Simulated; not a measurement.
# Cs2PCl5, PBE: a self-consistent calculation at fixed positions

Program: an electronic-structure code (development build), plane waves with its own PAW datasets. The cell is a crystal's, with a point defect. It was generated, and needn't be a real material.

## Input

Lengths are in Å, energies in eV and positions fractional. Keys for the starting density, mixing and convergence are left out.

```yaml
crystal:
  lattice:
    - [0.077877, 5.295684, 5.318915]
    - [5.372205, 0.069538, 5.327255]
    - [5.435368, 5.367187, 0.006375]
  atoms:
    - { symbol: Cs, position: [0.24789, 0.247274, 0.251738] }
    - { symbol: Cs, position: [0.759318, 0.764141, 0.74207] }
    - { symbol: P, position: [0.992314, 0.003923, 0.00665] }
    - { symbol: Cl, position: [0.757491, 0.248672, 0.227911] }
    - { symbol: Cl, position: [0.261032, 0.747964, 0.239746] }
    - { symbol: Cl, position: [0.252573, 0.753583, 0.756786] }
    - { symbol: Cl, position: [0.758482, 0.234755, 0.771998] }
    - { symbol: Cl, position: [0.76134, 0.762297, 0.242241] }
kpoints:
  mp_grid: { grid: [3, 3, 3], shift: [0.0, 0.5, 0.5] }
magnetization:
  spin_polarized: false
scf:
  occupations: { method: fermi_dirac }
  lower_state_search: "off"
hamiltonian:
  pseudopotentials: { kind: paw }
  xc: pbe
basis:
  ecutwfc: 420
```

## Result

- Free energy: -17504.3043 eV per cell, -2188.0380 eV per atom (its zero depends on the PAW datasets)
- Energy extrapolated to zero smearing: -17504.3042 eV per cell
- Valence electrons: 58
- k-points at the start of the run: 14
- Spin: not polarised

Electrons near each atom are the smooth valence density's integral over a sphere (radii in Å: Cs 1.40, P 1.39, Cl 1.28). The spheres may overlap, only waves up to 11 Å⁻¹ are summed, and the values aren't ionic charges.

| Atom | Electrons |
|---|---|
| Cs 1 | 6.67 |
| Cs 2 | 6.67 |
| P 3 | 3.79 |
| Cl 4 | 6.13 |
| Cl 5 | 6.12 |
| Cl 6 | 6.12 |
| Cl 7 | 6.13 |
| Cl 8 | 6.08 |

Long-wave Fourier components of the smooth valence density, as its integral over the cell times exp(-iG·r), in electrons:

| h k l | d, Å | Re | Im |
|---|---|---|---|
| 1 1 1 | 6.210 | 5.22 | 6.00 |
| 0 0 1 | 6.200 | 5.88 | -6.21 |
| 0 1 0 | 6.103 | 5.48 | 6.05 |
| 1 0 0 | 6.090 | 4.61 | 6.06 |
| 0 1 1 | 5.363 | -3.20 | -0.45 |
| 1 1 0 | 5.320 | 8.70 | 1.11 |
| 1 0 1 | 5.295 | -3.14 | 1.23 |
| 1 1 2 | 3.819 | -2.53 | -0.33 |
| 1 2 1 | 3.782 | 6.50 | 0.15 |
| 1 0 -1 | 3.772 | 6.45 | 0.91 |
| 0 1 -1 | 3.754 | 6.48 | -1.17 |
| 2 1 1 | 3.752 | 6.41 | 1.08 |
| 1 -1 0 | 3.719 | -2.82 | 1.57 |
| 1 2 2 | 3.254 | 2.15 | 3.48 |

This state isn't known to be the ground state.
